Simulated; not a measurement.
# Mg4B8, a composed functional: a self-consistent calculation at fixed positions

Program: an electronic-structure code (development build), plane waves with its own PAW datasets. The cell is strained, with displaced atoms. It was generated, and needn't be a real material.

## Input

Lengths are in Å, energies in eV and positions fractional. Keys for the starting density, mixing and convergence are left out.

```yaml
crystal:
  lattice:
    - [4.634747, 2.673162, -0.002371]
    - [-3.098298, 5.360988, -0.00615]
    - [0.000401, -0.003817, 3.527228]
  atoms:
    - { symbol: Mg, position: [0.029491, 0.989407, 0.00445] }
    - { symbol: Mg, position: [0.02774, 0.487276, 0.998754] }
    - { symbol: Mg, position: [0.498458, 0.748724, 0.984854] }
    - { symbol: Mg, position: [0.542516, 0.244151, 0.979898] }
    - { symbol: B, position: [0.180733, 0.258008, 0.506603] }
    - { symbol: B, position: [0.153945, 0.743187, 0.439762] }
    - { symbol: B, position: [0.658665, 0.986302, 0.556626] }
    - { symbol: B, position: [0.673412, 0.515431, 0.4606] }
    - { symbol: B, position: [0.303197, 0.528154, 0.56058] }
    - { symbol: B, position: [0.297189, 0.030417, 0.48556] }
    - { symbol: B, position: [0.820398, 0.269028, 0.471245] }
    - { symbol: B, position: [0.825009, 0.775598, 0.568998] }
kpoints:
  mp_grid: { grid: [4, 3, 5], shift: [0.5, 0.5, 0.0] }
magnetization:
  spin_polarized: false
scf:
  occupations: { method: fermi_dirac }
  lower_state_search: "off"
hamiltonian:
  pseudopotentials: { kind: paw }
  xc: { exchange: r2scan, correlation: pbe }
basis:
  ecutwfc: 500
```

## Result

- Free energy: -8958.3351 eV per cell, -746.5279 eV per atom (its zero depends on the PAW datasets)
- Energy extrapolated to zero smearing: -8958.3059 eV per cell
- Valence electrons: 64
- k-points at the start of the run: 30
- Spin: not polarised

Electrons near each atom are the smooth valence density's integral over a sphere (radii in Å: Mg 1.40, B 1.15). The spheres may overlap, only waves up to 11 Å⁻¹ are summed, and the values aren't ionic charges.

| Atom | Electrons |
|---|---|
| Mg 1 | 9.39 |
| Mg 2 | 9.42 |
| Mg 3 | 9.35 |
| Mg 4 | 9.31 |
| B 5 | 3.32 |
| B 6 | 3.27 |
| B 7 | 3.19 |
| B 8 | 3.05 |
| B 9 | 3.25 |
| B 10 | 3.24 |
| B 11 | 3.07 |
| B 12 | 3.32 |

Long-wave Fourier components of the smooth valence density, as its integral over the cell times exp(-iG·r), in electrons:

| h k l | d, Å | Re | Im |
|---|---|---|---|
| 0 1 0 | 6.192 | 0.13 | 0.31 |
| 1 0 0 | 5.350 | 0.62 | -1.16 |
| 1 -1 0 | 4.050 | -2.07 | 0.38 |
| 1 1 0 | 4.047 | 1.34 | -0.10 |
| 0 0 1 | 3.527 | 16.6 | 2.11 |
| 0 2 0 | 3.096 | -0.28 | 1.14 |
| 0 1 -1 | 3.067 | 0.41 | -0.19 |
| 0 1 1 | 3.062 | 0.06 | 0.06 |
| 1 0 -1 | 2.946 | 0.47 | 1.58 |
| 1 0 1 | 2.944 | -0.93 | -2.56 |
| 1 -2 0 | 2.681 | 23.4 | -7.34 |
| 1 2 0 | 2.679 | 21.3 | -1.12 |
| 2 0 0 | 2.675 | 19.3 | -8.94 |
| 1 1 -1 | 2.662 | 3.46 | 0.79 |

This state isn't known to be the ground state.
